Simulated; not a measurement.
# Br6B2, r2SCAN: a self-consistent calculation at fixed positions

Program: an electronic-structure code (development build), plane waves with its own PAW datasets. The cell is a known structure type with other elements put in, then strained and with its atoms displaced. It was generated, and needn't be a real material.

## Input

Lengths are in Å, energies in eV and positions fractional. Keys for the starting density, mixing and convergence are left out.

```yaml
crystal:
  lattice:
    - [-0.051549, 7.062401, -0.032307]
    - [6.203439, -3.576124, 0.019033]
    - [-1.95301, 3.572181, -5.899785]
  atoms:
    - { symbol: Br, position: [0.73839, 0.992199, 0.990525] }
    - { symbol: Br, position: [0.263812, 0.000314, 0.991644] }
    - { symbol: Br, position: [0.309878, 0.165597, 0.559401] }
    - { symbol: Br, position: [0.692128, 0.82932, 0.444124] }
    - { symbol: Br, position: [0.176967, 0.547356, 0.193293] }
    - { symbol: Br, position: [0.822545, 0.451784, 0.806151] }
    - { symbol: B, position: [0.339024, 0.920683, 0.238344] }
    - { symbol: B, position: [0.661968, 0.085951, 0.764035] }
kpoints:
  mp_grid: { grid: [3, 3, 3], shift: [0.0, 0.5, 0.5] }
magnetization:
  spin_polarized: false
scf:
  occupations: { method: fermi_dirac }
  lower_state_search: "off"
hamiltonian:
  pseudopotentials: { kind: paw }
  xc: r2scan
basis:
  ecutwfc: 500
```

## Result

- Free energy: -17071.6785 eV per cell, -2133.9598 eV per atom (its zero depends on the PAW datasets)
- Energy extrapolated to zero smearing: -17071.6785 eV per cell
- Valence electrons: 48
- k-points at the start of the run: 14
- Spin: not polarised

Electrons near each atom are the smooth valence density's integral over a sphere (radii in Å: Br 1.40, B 1.15). The spheres may overlap, only waves up to 11 Å⁻¹ are summed, and the values aren't ionic charges.

| Atom | Electrons |
|---|---|
| Br 1 | 5.98 |
| Br 2 | 5.97 |
| Br 3 | 6.04 |
| Br 4 | 6.04 |
| Br 5 | 5.98 |
| Br 6 | 6.00 |
| B 7 | 2.22 |
| B 8 | 2.26 |

Long-wave Fourier components of the smooth valence density, as its integral over the cell times exp(-iG·r), in electrons:

| h k l | d, Å | Re | Im |
|---|---|---|---|
| 0 0 1 | 5.883 | 4.70 | 0.72 |
| 0 1 0 | 5.870 | 9.51 | 0.25 |
| 1 -1 1 | 5.819 | -1.72 | 0.06 |
| 1 0 0 | 5.725 | -2.35 | 0.06 |
| 1 -1 0 | 5.064 | -4.81 | -0.15 |
| 1 0 1 | 5.058 | -4.77 | -0.17 |
| 0 1 -1 | 5.008 | -5.65 | -0.54 |
| 0 1 1 | 3.628 | 7.35 | 0.51 |
| 1 -1 2 | 3.584 | 8.94 | -0.02 |
| 1 -2 1 | 3.580 | -8.71 | 0.34 |
| 1 0 -1 | 3.542 | 9.05 | 0.05 |
| 1 1 0 | 3.534 | -9.09 | -0.08 |
| 2 -1 1 | 3.531 | 10.0 | -0.38 |
| 1 0 2 | 3.079 | -10.3 | 0.03 |

This state isn't known to be the ground state.
